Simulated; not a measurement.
# Na6Cl6Au3B9In3, r2SCAN: a self-consistent calculation at fixed positions

Program: an electronic-structure code (development build), plane waves with its own PAW datasets. The cell is a stack of two films. It was generated, and needn't be a real material.

## Input

Lengths are in Å, energies in eV and positions fractional. Keys for the starting density, mixing and convergence are left out.

```yaml
crystal:
  lattice:
    - [4.034108, -0.031598, 0.087141]
    - [-0.031598, 4.003914, 0.022851]
    - [0.647658, 0.169832, 29.110974]
  atoms:
    - { symbol: Na, position: [0.08292, 0.825399, 0.049981] }
    - { symbol: Na, position: [0.59452, 0.357115, 0.146606] }
    - { symbol: Na, position: [0.076829, 0.840006, 0.253461] }
    - { symbol: Na, position: [0.563656, 0.346192, 0.340135] }
    - { symbol: Na, position: [0.098424, 0.858853, 0.441466] }
    - { symbol: Na, position: [0.532527, 0.374003, 0.536803] }
    - { symbol: Cl, position: [0.559892, 0.314117, 0.052758] }
    - { symbol: Cl, position: [0.072986, 0.870204, 0.146325] }
    - { symbol: Cl, position: [0.634634, 0.375762, 0.240989] }
    - { symbol: Cl, position: [0.094119, 0.826055, 0.34527] }
    - { symbol: Cl, position: [0.560446, 0.397481, 0.436124] }
    - { symbol: Cl, position: [0.055241, 0.86136, 0.529113] }
    - { symbol: Au, position: [0.152049, 0.932431, 0.621598] }
    - { symbol: Au, position: [0.206358, 0.922824, 0.756162] }
    - { symbol: Au, position: [0.125983, 0.961297, 0.884775] }
    - { symbol: B, position: [0.077086, 0.414598, 0.628952] }
    - { symbol: B, position: [0.133336, 0.414268, 0.749664] }
    - { symbol: B, position: [0.149935, 0.374346, 0.886384] }
    - { symbol: B, position: [0.148413, 0.910688, 0.684727] }
    - { symbol: B, position: [0.12221, 0.944815, 0.825782] }
    - { symbol: B, position: [0.158667, 0.862676, 0.951607] }
    - { symbol: B, position: [0.59463, 0.895487, 0.618154] }
    - { symbol: B, position: [0.637462, 0.867738, 0.752972] }
    - { symbol: B, position: [0.652378, 0.885616, 0.885433] }
    - { symbol: In, position: [0.699278, 0.429199, 0.68801] }
    - { symbol: In, position: [0.635895, 0.462678, 0.813532] }
    - { symbol: In, position: [0.62337, 0.410389, 0.951955] }
kpoints:
  mp_grid: { grid: [5, 5, 1], shift: [0.5, 0.0, 0.0] }
magnetization:
  spin_polarized: false
scf:
  occupations: { method: fermi_dirac }
  lower_state_search: "off"
hamiltonian:
  pseudopotentials: { kind: paw }
  xc: r2scan
basis:
  ecutwfc: 500
```

## Result

- Free energy: -73158.0042 eV per cell, -2709.5557 eV per atom (its zero depends on the PAW datasets)
- Energy extrapolated to zero smearing: -73157.9119 eV per cell
- Valence electrons: 219
- k-points at the start of the run: 13
- Spin: not polarised

Electrons near each atom are the smooth valence density's integral over a sphere (radii in Å: Na 1.40, Cl 1.28, Au 1.40, B 1.15, In 1.40). The spheres may overlap, only waves up to 11 Å⁻¹ are summed, and the values aren't ionic charges.

| Atom | Electrons |
|---|---|
| Na 1 | 8.24 |
| Na 2 | 8.25 |
| Na 3 | 8.25 |
| Na 4 | 8.24 |
| Na 5 | 8.31 |
| Na 6 | 8.22 |
| Cl 7 | 6.25 |
| Cl 8 | 6.25 |
| Cl 9 | 6.25 |
| Cl 10 | 6.26 |
| Cl 11 | 6.26 |
| Cl 12 | 6.29 |
| Au 13 | 18.97 |
| Au 14 | 19.04 |
| Au 15 | 19.52 |
| B 16 | 2.92 |
| B 17 | 2.89 |
| B 18 | 3.67 |
| B 19 | 3.08 |
| B 20 | 3.56 |
| B 21 | 2.56 |
| B 22 | 3.08 |
| B 23 | 3.34 |
| B 24 | 2.89 |
| In 25 | 11.61 |
| In 26 | 11.51 |
| In 27 | 11.33 |

Long-wave Fourier components of the smooth valence density, as its integral over the cell times exp(-iG·r), in electrons:

| h k l | d, Å | Re | Im |
|---|---|---|---|
| 0 0 1 | 29.089 | 2.88 | 42.8 |
| 0 0 2 | 14.544 | -16.9 | 4.52 |
| 0 0 3 | 9.696 | -0.37 | 4.22 |
| 0 0 4 | 7.272 | -11.6 | 1.88 |
| 0 0 5 | 5.818 | -5.87 | -1.53 |
| 0 0 6 | 4.848 | -13.8 | 4.93 |
| 0 0 7 | 4.155 | -9.49 | -19.1 |
| 1 0 0 | 4.031 | 9.60 | -19.4 |
| 1 0 1 | 4.017 | 13.4 | 13.6 |
| 0 1 0 | 4.003 | 15.5 | 10.6 |
| 0 1 1 | 3.972 | -8.80 | 11.6 |
| 1 0 -1 | 3.969 | -16.9 | -0.95 |
| 0 1 -1 | 3.959 | 4.31 | -20.2 |
| 1 0 2 | 3.929 | -2.07 | -0.25 |

This state isn't known to be the ground state.
